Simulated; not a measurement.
# Ga4Na4P8K8, r2SCAN: a self-consistent calculation at fixed positions

Program: an electronic-structure code (development build), plane waves with its own PAW datasets. The cell is a slab in vacuum. It was generated, and needn't be a real material.

## Input

Lengths are in Å, energies in eV and positions fractional. Keys for the starting density, mixing and convergence are left out.

```yaml
crystal:
  lattice:
    - [8.683241, 0.0, 0.0]
    - [-2.631634, -6.251839, 0.0]
    - [0.0, 0.0, 22.298283]
  atoms:
    - { symbol: Ga, position: [0.958678, 0.469179, 0.040011] }
    - { symbol: Ga, position: [0.62798, 0.321534, 0.295131] }
    - { symbol: Ga, position: [0.768017, 0.411675, 0.164249] }
    - { symbol: Ga, position: [0.481931, 0.289373, 0.425607] }
    - { symbol: Na, position: [0.805904, 0.874888, 0.168962] }
    - { symbol: Na, position: [0.459324, 0.748894, 0.435532] }
    - { symbol: Na, position: [0.967898, 0.996852, 0.038988] }
    - { symbol: Na, position: [0.616762, 0.802385, 0.295543] }
    - { symbol: P, position: [0.845551, 0.625319, 0.254623] }
    - { symbol: P, position: [0.530414, 0.487668, 0.53043] }
    - { symbol: P, position: [0.58016, 0.118031, 0.210818] }
    - { symbol: P, position: [0.246442, 0.957901, 0.468332] }
    - { symbol: P, position: [0.731386, 0.536533, 0.064161] }
    - { symbol: P, position: [0.411413, 0.427343, 0.337126] }
    - { symbol: P, position: [0.044817, 0.335954, 0.119882] }
    - { symbol: P, position: [0.723557, 0.216247, 0.386602] }
    - { symbol: K, position: [0.585063, 0.026649, 0.054391] }
    - { symbol: K, position: [0.248244, 0.880342, 0.327303] }
    - { symbol: K, position: [0.144299, 0.827747, 0.151326] }
    - { symbol: K, position: [0.838895, 0.713936, 0.416073] }
    - { symbol: K, position: [0.330375, 0.437629, 0.020553] }
    - { symbol: K, position: [0.005876, 0.263135, 0.280605] }
    - { symbol: K, position: [0.43198, 0.489992, 0.191893] }
    - { symbol: K, position: [0.059005, 0.325868, 0.456806] }
kpoints:
  mp_grid: { grid: [3, 3, 1], shift: [0.0, 0.0, 0.0] }
magnetization:
  spin_polarized: false
scf:
  occupations: { method: fermi_dirac, width: 0.0135 }
  lower_state_search: "off"
hamiltonian:
  pseudopotentials: { kind: paw }
  xc: r2scan
basis:
  ecutwfc: 500
```

## Result

- Free energy: -39533.8067 eV per cell, -1647.2419 eV per atom (its zero depends on the PAW datasets)
- Energy extrapolated to zero smearing: -39533.7971 eV per cell
- Valence electrons: 200
- k-points at the start of the run: 5
- Spin: not polarised

Electrons near each atom are the smooth valence density's integral over a sphere (radii in Å: Ga 1.40, Na 1.40, P 1.39, K 1.40). The spheres may overlap, only waves up to 11 Å⁻¹ are summed, and the values aren't ionic charges.

| Atom | Electrons |
|---|---|
| Ga 1 | 12.19 |
| Ga 2 | 12.33 |
| Ga 3 | 12.17 |
| Ga 4 | 12.02 |
| Na 5 | 8.34 |
| Na 6 | 8.29 |
| Na 7 | 8.25 |
| Na 8 | 8.37 |
| P 9 | 4.54 |
| P 10 | 3.96 |
| P 11 | 4.60 |
| P 12 | 4.15 |
| P 13 | 4.51 |
| P 14 | 4.52 |
| P 15 | 4.48 |
| P 16 | 4.44 |
| K 17 | 7.81 |
| K 18 | 7.84 |
| K 19 | 7.84 |
| K 20 | 7.84 |
| K 21 | 7.82 |
| K 22 | 7.83 |
| K 23 | 7.85 |
| K 24 | 7.81 |

Long-wave Fourier components of the smooth valence density, as its integral over the cell times exp(-iG·r), in electrons:

| h k l | d, Å | Re | Im |
|---|---|---|---|
| 0 0 1 | 22.298 | 2.67 | -120 |
| 0 0 2 | 11.149 | 10.0 | -1.35 |
| 1 0 0 | 8.003 | -10.3 | 26.3 |
| 1 0 1 | 7.533 | 54.9 | 20.8 |
| 1 0 -1 | 7.533 | 5.32 | 2.63 |
| 0 0 3 | 7.433 | 4.42 | -38.8 |
| 1 0 2 | 6.502 | 21.0 | -41.8 |
| 1 0 -2 | 6.502 | -2.29 | 7.03 |
| 0 1 0 | 6.252 | -26.0 | -15.9 |
| 1 -1 0 | 6.239 | -0.62 | -14.0 |
| 0 1 1 | 6.020 | -11.9 | 12.7 |
| 0 1 -1 | 6.020 | 4.15 | -11.5 |
| 1 -1 1 | 6.008 | -22.6 | 11.2 |
| 1 -1 -1 | 6.008 | 4.17 | 3.92 |

This state isn't known to be the ground state.
